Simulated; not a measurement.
# Hg2V2O6, PBE: a self-consistent calculation at fixed positions

Program: an electronic-structure code (development build), plane waves with its own PAW datasets. The cell is a known structure type with other elements put in, at an estimated volume. It was generated, and needn't be a real material.

## Input

Lengths are in Å, energies in eV and positions fractional. Keys for the starting density, mixing and convergence are left out.

```yaml
crystal:
  lattice:
    - [5.52467311, 0.0, 0.0]
    - [-2.76233656, 4.784508, 0.0]
    - [-2.76233656, 1.59483297, 4.57275245]
  atoms:
    - { symbol: Hg, position: [0.0, 0.0, 0.0] }
    - { symbol: Hg, position: [0.5, 0.5, 0.5] }
    - { symbol: V, position: [0.2205, 0.7795, 0.6615] }
    - { symbol: V, position: [0.7205, 0.2795, 0.1615] }
    - { symbol: O, position: [0.3974, 0.067, 0.8548] }
    - { symbol: O, position: [0.933, 0.4756, 0.8548] }
    - { symbol: O, position: [0.5244, 0.6026, 0.8548] }
    - { symbol: O, position: [0.433, 0.1026, 0.3548] }
    - { symbol: O, position: [0.0244, 0.567, 0.3548] }
    - { symbol: O, position: [0.8974, 0.9756, 0.3548] }
kpoints:
  mp_grid: { grid: [4, 4, 4], shift: [0.0, 0.0, 0.5] }
magnetization:
  spin_polarized: false
scf:
  occupations: { method: fermi_dirac }
hamiltonian:
  pseudopotentials: { kind: paw }
  xc: pbe
basis:
  ecutwfc: 420
```

## Result

- Free energy: -36853.7821 eV per cell, -3685.3782 eV per atom (its zero depends on the PAW datasets)
- Energy extrapolated to zero smearing: -36853.6404 eV per cell
- Valence electrons: 102
- k-points at the start of the run: 10
- Spin: not polarised

Electrons near each atom are the smooth valence density's integral over a sphere (radii in Å: Hg 1.40, V 1.40, O 0.95). The spheres may overlap, only waves up to 11 Å⁻¹ are summed, and the values aren't ionic charges.

| Atom | Electrons |
|---|---|
| Hg 1 | 18.52 |
| Hg 2 | 18.52 |
| V 3 | 12.76 |
| V 4 | 12.76 |
| O 5 | 5.63 |
| O 6 | 5.63 |
| O 7 | 5.63 |
| O 8 | 5.63 |
| O 9 | 5.63 |
| O 10 | 5.63 |

Long-wave Fourier components of the smooth valence density, as its integral over the cell times exp(-iG·r), in electrons:

| h k l | d, Å | Re | Im |
|---|---|---|---|
| 1 0 -1 | 3.924 | 6.17 | 13.6 |
| 1 -1 0 | 3.924 | 6.17 | -13.6 |
| 0 1 1 | 3.924 | 6.17 | -13.6 |
| 0 1 -1 | 2.787 | 30.7 | -4.36 |
| 1 0 1 | 2.787 | 30.7 | 4.36 |
| 1 -1 -2 | 2.787 | 30.7 | -4.36 |
| 1 1 0 | 2.762 | 29.2 | 0.00 |
| 1 -2 -1 | 2.762 | 29.2 | 0.00 |
| 2 -1 -1 | 2.762 | 29.2 | 0.00 |
| 1 1 1 | 2.364 | 8.61 | -6.61 |
| 1 1 -1 | 2.364 | -8.61 | -6.61 |
| 1 -2 0 | 2.364 | 8.61 | -6.61 |
| 1 -2 -2 | 2.364 | -8.61 | -6.61 |
| 2 -1 0 | 2.364 | -8.61 | 6.61 |

This state isn't known to be the ground state.
